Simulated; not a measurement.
# S2InLu, HSE06: a self-consistent calculation at fixed positions

Program: an electronic-structure code (development build), plane waves with its own PAW datasets. The cell is a known structure type with other elements put in, then strained and with its atoms displaced. It was generated, and needn't be a real material.

## Input

Lengths are in Å, energies in eV and positions fractional. Keys for the starting density, mixing and convergence are left out.

```yaml
crystal:
  lattice:
    - [0.007419, 3.548828, 3.490451]
    - [3.484608, 0.004872, 3.492997]
    - [3.511375, 3.578141, -0.021894]
  atoms:
    - { symbol: S, position: [0.249677, 0.198424, 0.241176] }
    - { symbol: S, position: [0.748002, 0.760399, 0.758751] }
    - { symbol: In, position: [0.981105, 0.035322, 0.973107] }
    - { symbol: Lu, position: [0.49976, 0.443027, 0.542324] }
kpoints:
  mp_grid: { grid: [3, 3, 3], shift: [0, 0, 0] }
magnetization:
  spin_polarized: false
scf:
  occupations: { method: cold, width: 0.0787 }
hamiltonian:
  pseudopotentials: { kind: paw }
  xc: hse06
basis:
  ecutwfc: 420
```

## Result

The hybrid ran on the mesh above. Its free energy and density were then corrected to a 5×5×5 mesh, by adding the change that a PBE run showed between the two meshes.

- Free energy: -22142.7408 eV per cell, -5535.6852 eV per atom (its zero depends on the PAW datasets)
- Valence electrons: 50
- k-points at the start of the run: 14
- Spin: not polarised

Electrons near each atom are the smooth valence density's integral over a sphere (radii in Å: S 1.32, In 1.40, Lu 1.40). The spheres may overlap, only waves up to 11 Å⁻¹ are summed, and the values aren't ionic charges.

| Atom | Electrons |
|---|---|
| S 1 | 5.32 |
| S 2 | 5.32 |
| In 3 | 11.38 |
| Lu 4 | 22.60 |

Long-wave Fourier components of the smooth valence density, as its integral over the cell times exp(-iG·r), in electrons:

| h k l | d, Å | Re | Im |
|---|---|---|---|
| 0 0 1 | 4.093 | -9.36 | 6.81 |
| 1 1 1 | 4.059 | -12.2 | -1.48 |
| 0 1 0 | 4.052 | -7.80 | -8.77 |
| 1 0 0 | 4.048 | -10.4 | 1.07 |
| 1 0 1 | 3.561 | 19.4 | -2.52 |
| 1 1 0 | 3.503 | 19.2 | 4.76 |
| 0 1 1 | 3.494 | 20.4 | 0.41 |
| 1 1 2 | 2.506 | 24.6 | -0.67 |
| 0 1 -1 | 2.506 | 21.7 | 6.91 |
| 2 1 1 | 2.489 | 24.7 | 3.09 |
| 1 -1 0 | 2.482 | 23.5 | -3.59 |
| 1 0 -1 | 2.481 | 24.3 | 3.70 |
| 1 2 1 | 2.467 | 22.7 | 6.43 |
| 1 0 2 | 2.151 | -7.10 | 9.17 |

This state isn't known to be the ground state.
